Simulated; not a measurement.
# Ho2B2C2, PBE: a self-consistent calculation at fixed positions

Program: an electronic-structure code (development build), plane waves with its own PAW datasets. The cell is a known structure type with other elements put in, then strained and with its atoms displaced. It was generated, and needn't be a real material.

## Input

Lengths are in Å, energies in eV and positions fractional. Keys for the starting density, mixing and convergence are left out.

```yaml
crystal:
  lattice:
    - [3.545719, -0.020406, 0.027794]
    - [1.806519, -5.855671, -0.098358]
    - [-0.02578, -0.063124, -3.259521]
  atoms:
    - { symbol: Ho, position: [0.116129, 0.719443, 0.760398] }
    - { symbol: Ho, position: [0.843852, 0.281973, 0.272847] }
    - { symbol: B, position: [0.457727, 0.072573, 0.759397] }
    - { symbol: B, position: [0.56601, 0.931672, 0.251388] }
    - { symbol: C, position: [0.310166, 0.350331, 0.738446] }
    - { symbol: C, position: [0.641453, 0.674792, 0.23979] }
kpoints:
  mp_grid: { grid: [5, 3, 6], shift: [0.0, 0.5, 0.5] }
magnetization:
  spin_polarized: false
scf:
  occupations: { method: fermi_dirac }
  lower_state_search: "off"
hamiltonian:
  pseudopotentials: { kind: paw }
  xc: pbe
basis:
  ecutwfc: 420
```

## Result

- Free energy: -23448.7865 eV per cell, -3908.1311 eV per atom (its zero depends on the PAW datasets)
- Energy extrapolated to zero smearing: -23448.2723 eV per cell
- Valence electrons: 56
- k-points at the start of the run: 45
- Spin: not polarised

Electrons near each atom are the smooth valence density's integral over a sphere (radii in Å: Ho 1.40, B 1.15, C 1.06). The spheres may overlap, only waves up to 11 Å⁻¹ are summed, and the values aren't ionic charges.

| Atom | Electrons |
|---|---|
| Ho 1 | 19.38 |
| Ho 2 | 19.29 |
| B 3 | 3.23 |
| B 4 | 3.43 |
| C 5 | 3.92 |
| C 6 | 3.98 |

Long-wave Fourier components of the smooth valence density, as its integral over the cell times exp(-iG·r), in electrons:

| h k l | d, Å | Re | Im |
|---|---|---|---|
| 0 1 0 | 5.842 | -6.45 | 0.27 |
| 1 1 0 | 3.404 | 12.1 | 2.31 |
| 1 0 0 | 3.381 | 13.3 | 2.27 |
| 0 0 1 | 3.257 | -1.05 | 0.11 |
| 0 2 0 | 2.921 | -24.8 | 0.51 |
| 0 1 1 | 2.893 | -20.4 | 2.70 |
| 0 1 -1 | 2.799 | 20.6 | 3.10 |
| 1 2 0 | 2.637 | -19.7 | -2.38 |
| 1 -1 0 | 2.606 | -18.6 | -1.67 |
| 1 0 -1 | 2.378 | -20.7 | -4.24 |
| 1 1 -1 | 2.358 | 19.8 | 3.78 |
| 1 1 1 | 2.349 | -21.3 | -0.69 |
| 1 0 1 | 2.315 | 19.3 | 0.97 |
| 0 2 1 | 2.218 | 7.13 | -0.80 |

This state isn't known to be the ground state.
